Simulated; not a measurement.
# F4Cs2Ag, LDA: a self-consistent calculation at fixed positions

Program: an electronic-structure code (development build), plane waves with its own PAW datasets. The cell is strained, with displaced atoms. It was generated, and needn't be a real material.

## Input

Lengths are in Å, energies in eV and positions fractional. Keys for the starting density, mixing and convergence are left out.

```yaml
crystal:
  lattice:
    - [0.008549, 4.703977, 0.049294]
    - [4.656958, 0.008549, -0.07581]
    - [2.450184, 2.279906, -6.998212]
  atoms:
    - { symbol: F, position: [0.147412, 0.157909, 0.692124] }
    - { symbol: F, position: [0.85629, 0.847713, 0.294395] }
    - { symbol: Cs, position: [0.359171, 0.356146, 0.282601] }
    - { symbol: Cs, position: [0.647847, 0.636398, 0.72181] }
    - { symbol: F, position: [0.486197, 0.985432, 0.012335] }
    - { symbol: F, position: [0.99676, 0.49734, 0.999185] }
    - { symbol: Ag, position: [0.013362, 0.994026, 0.001793] }
kpoints:
  mp_grid: { grid: [4, 4, 3], shift: [0.5, 0.5, 0.5] }
magnetization:
  spin_polarized: false
scf:
  occupations: { method: fermi_dirac }
  lower_state_search: "off"
hamiltonian:
  pseudopotentials: { kind: paw }
  xc: lda
basis:
  ecutwfc: 420
```

## Result

- Free energy: -21646.2352 eV per cell, -3092.3193 eV per atom (its zero depends on the PAW datasets)
- Energy extrapolated to zero smearing: -21646.1731 eV per cell
- Valence electrons: 65
- k-points at the start of the run: 24
- Spin: not polarised

Electrons near each atom are the smooth valence density's integral over a sphere (radii in Å: F 0.96, Cs 1.40, Ag 1.40). The spheres may overlap, only waves up to 11 Å⁻¹ are summed, and the values aren't ionic charges.

| Atom | Electrons |
|---|---|
| F 1 | 6.61 |
| F 2 | 6.63 |
| Cs 3 | 6.68 |
| Cs 4 | 6.67 |
| F 5 | 6.62 |
| F 6 | 6.61 |
| Ag 7 | 17.91 |

Long-wave Fourier components of the smooth valence density, as its integral over the cell times exp(-iG·r), in electrons:

| h k l | d, Å | Re | Im |
|---|---|---|---|
| 0 0 1 | 6.981 | 23.9 | -0.83 |
| 1 0 0 | 4.486 | 16.6 | -1.68 |
| 0 1 1 | 4.461 | 16.4 | 0.49 |
| 1 0 1 | 4.428 | 15.5 | -0.86 |
| 0 1 0 | 4.373 | 15.8 | 0.75 |
| 0 0 2 | 3.490 | 8.75 | -1.76 |
| 0 1 2 | 3.347 | 8.89 | -1.08 |
| 1 0 -1 | 3.344 | 9.02 | -1.30 |
| 1 1 1 | 3.315 | 20.6 | -1.53 |
| 1 -1 0 | 3.302 | 20.4 | -1.86 |
| 1 0 2 | 3.273 | 8.24 | -1.94 |
| 0 1 -1 | 3.238 | 8.17 | 2.42 |
| 1 -1 -1 | 3.030 | -2.73 | -1.63 |
| 1 1 2 | 3.005 | -3.04 | -1.41 |

This state isn't known to be the ground state.
